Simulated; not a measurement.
# Cr2S4, r2SCAN: a self-consistent calculation at fixed positions

Program: an electronic-structure code (development build), plane waves with its own PAW datasets. The cell is a known structure type with other elements put in, at an estimated volume. It was generated, and needn't be a real material.

## Input

Lengths are in Å, energies in eV and positions fractional. Keys for the starting density, mixing and convergence are left out.

```yaml
crystal:
  lattice:
    - [0.0, 6.12908, 0.0]
    - [-1.769314, 3.06454, 5.702749]
    - [1.769314, 3.06454, 5.702749]
  atoms:
    - { symbol: Cr, position: [0.0, 0.0, 0.0], spin: 3.0 }
    - { symbol: Cr, position: [0.5, 0.5, 0.5], spin: 3.0 }
    - { symbol: S, position: [0.208735, 0.124605, 0.124595], spin: 0.0 }
    - { symbol: S, position: [0.708735, 0.624605, 0.624595], spin: 0.0 }
    - { symbol: S, position: [0.291265, 0.375395, 0.375405], spin: 0.0 }
    - { symbol: S, position: [0.791265, 0.875395, 0.875405], spin: 0.0 }
kpoints:
  mp_grid: { grid: [4, 5, 5], shift: [0.5, 0.5, 0.5] }
magnetization:
  spin_polarized: true
scf:
  occupations: { method: fermi_dirac }
hamiltonian:
  pseudopotentials: { kind: paw }
  xc: r2scan
basis:
  ecutwfc: 500
```

## Result

- Free energy: -10392.4392 eV per cell, -1732.0732 eV per atom (its zero depends on the PAW datasets)
- Energy extrapolated to zero smearing: -10392.3784 eV per cell
- Valence electrons: 52
- k-points at the start of the run: 30
- Spin: collinear
- Total spin moment of the cell: about 4.3 μB

Electrons near each atom are the smooth valence density's integral over a sphere (radii in Å: Cr 1.40, S 1.32). The spheres may overlap, only waves up to 11 Å⁻¹ are summed, and the values aren't ionic charges. The spin moments are the program's own, from other spheres that don't overlap.

| Atom | Electrons | Spin moment, μB |
|---|---|---|
| Cr 1 | 13.13 | 2.76 |
| Cr 2 | 13.13 | 2.76 |
| S 3 | 5.19 | -0.35 |
| S 4 | 5.19 | -0.35 |
| S 5 | 5.19 | -0.35 |
| S 6 | 5.19 | -0.35 |

Long-wave Fourier components of the smooth valence density, as the integral over the cell of the density times exp(-iG·r), in electrons:

| h k l | d, Å | Re | Im |
|---|---|---|---|
| 0 1 1 | 5.703 | 24.4 | 0.00 |
| 1 0 1 | 3.064 | 13.5 | 0.00 |
| 1 1 0 | 3.064 | 13.5 | 0.00 |
| 2 1 1 | 3.064 | 13.5 | 0.00 |
| 0 2 2 | 2.851 | 8.66 | 0.00 |
| 1 0 -1 | 2.700 | 24.4 | 0.00 |
| 1 1 2 | 2.700 | 9.90 | 0.00 |
| 1 -1 0 | 2.700 | 24.4 | 0.00 |
| 1 2 1 | 2.700 | 9.90 | 0.00 |
| 2 0 0 | 2.700 | 9.91 | 0.00 |
| 2 2 2 | 2.700 | 24.4 | 0.00 |
| 1 2 3 | 2.087 | 15.5 | 0.00 |
| 1 -1 -2 | 2.087 | 15.9 | 0.00 |
| 1 -2 -1 | 2.087 | 15.9 | 0.00 |

This state isn't known to be the ground state.
